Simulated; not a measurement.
# Al4Hg4, PBE: a self-consistent calculation at fixed positions

Program: an electronic-structure code (development build), plane waves with its own PAW datasets. The cell is a known structure type with other elements put in, then strained and with its atoms displaced. It was generated, and needn't be a real material.

## Input

Lengths are in Å, energies in eV and positions fractional. Keys for the starting density, mixing and convergence are left out.

```yaml
crystal:
  lattice:
    - [0.002269, 3.668174, -0.019179]
    - [5.968615, -1.830404, 0.026072]
    - [2.649403, 0.044886, -8.289351]
  atoms:
    - { symbol: Al, position: [0.856569, 0.707337, 0.634462] }
    - { symbol: Al, position: [0.140946, 0.285997, 0.40852] }
    - { symbol: Hg, position: [0.133601, 0.422709, 0.707331] }
    - { symbol: Hg, position: [0.811121, 0.652622, 0.286337] }
    - { symbol: Hg, position: [0.768494, 0.642109, 0.990993] }
    - { symbol: Hg, position: [0.180458, 0.333572, 0.028255] }
    - { symbol: Al, position: [0.585883, 0.092452, 0.804099] }
    - { symbol: Al, position: [0.4513, 0.912396, 0.201354] }
kpoints:
  mp_grid: { grid: [5, 3, 2], shift: [0.5, 0.0, 0.5] }
magnetization:
  spin_polarized: false
scf:
  occupations: { method: fermi_dirac, width: 0.1435 }
  lower_state_search: "off"
hamiltonian:
  pseudopotentials: { kind: paw }
  xc: pbe
basis:
  ecutwfc: 420
```

## Result

- Free energy: -57397.8668 eV per cell, -7174.7333 eV per atom (its zero depends on the PAW datasets)
- Energy extrapolated to zero smearing: -57397.7462 eV per cell
- Valence electrons: 92
- k-points at the start of the run: 15
- Spin: not polarised

Electrons near each atom are the smooth valence density's integral over a sphere (radii in Å: Al 1.40, Hg 1.40). The spheres may overlap, only waves up to 11 Å⁻¹ are summed, and the values aren't ionic charges.

| Atom | Electrons |
|---|---|
| Al 1 | 2.13 |
| Al 2 | 1.72 |
| Hg 3 | 19.00 |
| Hg 4 | 18.94 |
| Hg 5 | 18.87 |
| Hg 6 | 18.84 |
| Al 7 | 1.93 |
| Al 8 | 2.15 |

Long-wave Fourier components of the smooth valence density, as its integral over the cell times exp(-iG·r), in electrons:

| h k l | d, Å | Re | Im |
|---|---|---|---|
| 0 0 1 | 8.296 | 25.7 | -1.95 |
| 0 1 0 | 5.691 | -42.5 | 4.56 |
| 0 1 1 | 5.537 | 6.26 | -6.37 |
| 0 0 2 | 4.148 | 1.12 | -4.75 |
| 0 1 -1 | 4.146 | -26.4 | 1.90 |
| 0 1 2 | 3.971 | -11.0 | -1.50 |
| 1 -1 0 | 3.493 | 21.3 | 3.47 |
| 1 0 0 | 3.489 | 21.7 | 3.98 |
| 1 0 1 | 3.341 | 20.4 | 4.36 |
| 1 -1 -1 | 3.319 | 35.5 | 11.5 |
| 1 -1 1 | 3.128 | -4.73 | -10.3 |
| 1 0 -1 | 3.105 | -14.3 | -1.63 |
| 0 2 1 | 2.982 | -26.5 | 10.2 |
| 0 1 -2 | 2.955 | 12.8 | -8.60 |

This state isn't known to be the ground state.
